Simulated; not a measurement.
# Lu2I2B2, r2SCAN: a self-consistent calculation at fixed positions

Program: an electronic-structure code (development build), plane waves with its own PAW datasets. The cell is a known structure type with other elements put in, at an estimated volume. It was generated, and needn't be a real material.

## Input

Lengths are in Å, energies in eV and positions fractional. Keys for the starting density, mixing and convergence are left out.

```yaml
crystal:
  lattice:
    - [3.854193, 0.0, 0.0]
    - [0.0, 3.854193, 0.0]
    - [0.0, 0.0, 9.178744]
  atoms:
    - { symbol: Lu, position: [0.75, 0.75, 0.38386] }
    - { symbol: Lu, position: [0.25, 0.25, 0.61614] }
    - { symbol: I, position: [0.25, 0.25, 0.17918] }
    - { symbol: I, position: [0.75, 0.75, 0.82082] }
    - { symbol: B, position: [0.75, 0.25, 0.5] }
    - { symbol: B, position: [0.25, 0.75, 0.5] }
kpoints:
  mp_grid: { grid: [5, 5, 2], shift: [0.5, 0.5, 0.0] }
magnetization:
  spin_polarized: false
scf:
  occupations: { method: fermi_dirac }
  lower_state_search: "off"
hamiltonian:
  pseudopotentials: { kind: paw }
  xc: r2scan
basis:
  ecutwfc: 500
```

## Result

- Free energy: -44855.1442 eV per cell, -7475.8574 eV per atom (its zero depends on the PAW datasets)
- Energy extrapolated to zero smearing: -44855.1012 eV per cell
- Valence electrons: 90
- k-points at the start of the run: 12
- Spin: not polarised

Electrons near each atom are the smooth valence density's integral over a sphere (radii in Å: Lu 1.40, I 1.40, B 1.15). The spheres may overlap, only waves up to 11 Å⁻¹ are summed, and the values aren't ionic charges.

| Atom | Electrons |
|---|---|
| Lu 1 | 23.42 |
| Lu 2 | 23.42 |
| I 3 | 15.09 |
| I 4 | 15.09 |
| B 5 | 2.97 |
| B 6 | 2.97 |

Long-wave Fourier components of the smooth valence density, as its integral over the cell times exp(-iG·r), in electrons:

| h k l | d, Å | Re | Im |
|---|---|---|---|
| 0 0 1 | 9.179 | -27.3 | 0.00 |
| 0 0 2 | 4.589 | -7.44 | 0.00 |
| 0 1 1 | 3.554 | 4.13 | 0.00 |
| 0 1 -1 | 3.554 | -4.13 | 0.00 |
| 1 0 1 | 3.554 | 4.13 | 0.00 |
| 1 0 -1 | 3.554 | -4.13 | 0.00 |
| 0 0 3 | 3.060 | -2.84 | 0.00 |
| 0 1 2 | 2.951 | -49.4 | 0.00 |
| 0 1 -2 | 2.951 | 49.4 | 0.00 |
| 1 0 2 | 2.951 | -49.4 | 0.00 |
| 1 0 -2 | 2.951 | 49.4 | 0.00 |
| 1 1 0 | 2.725 | -48.4 | 0.00 |
| 1 -1 0 | 2.725 | 48.4 | 0.00 |
| 1 1 1 | 2.613 | 13.7 | 0.00 |

This state isn't known to be the ground state.
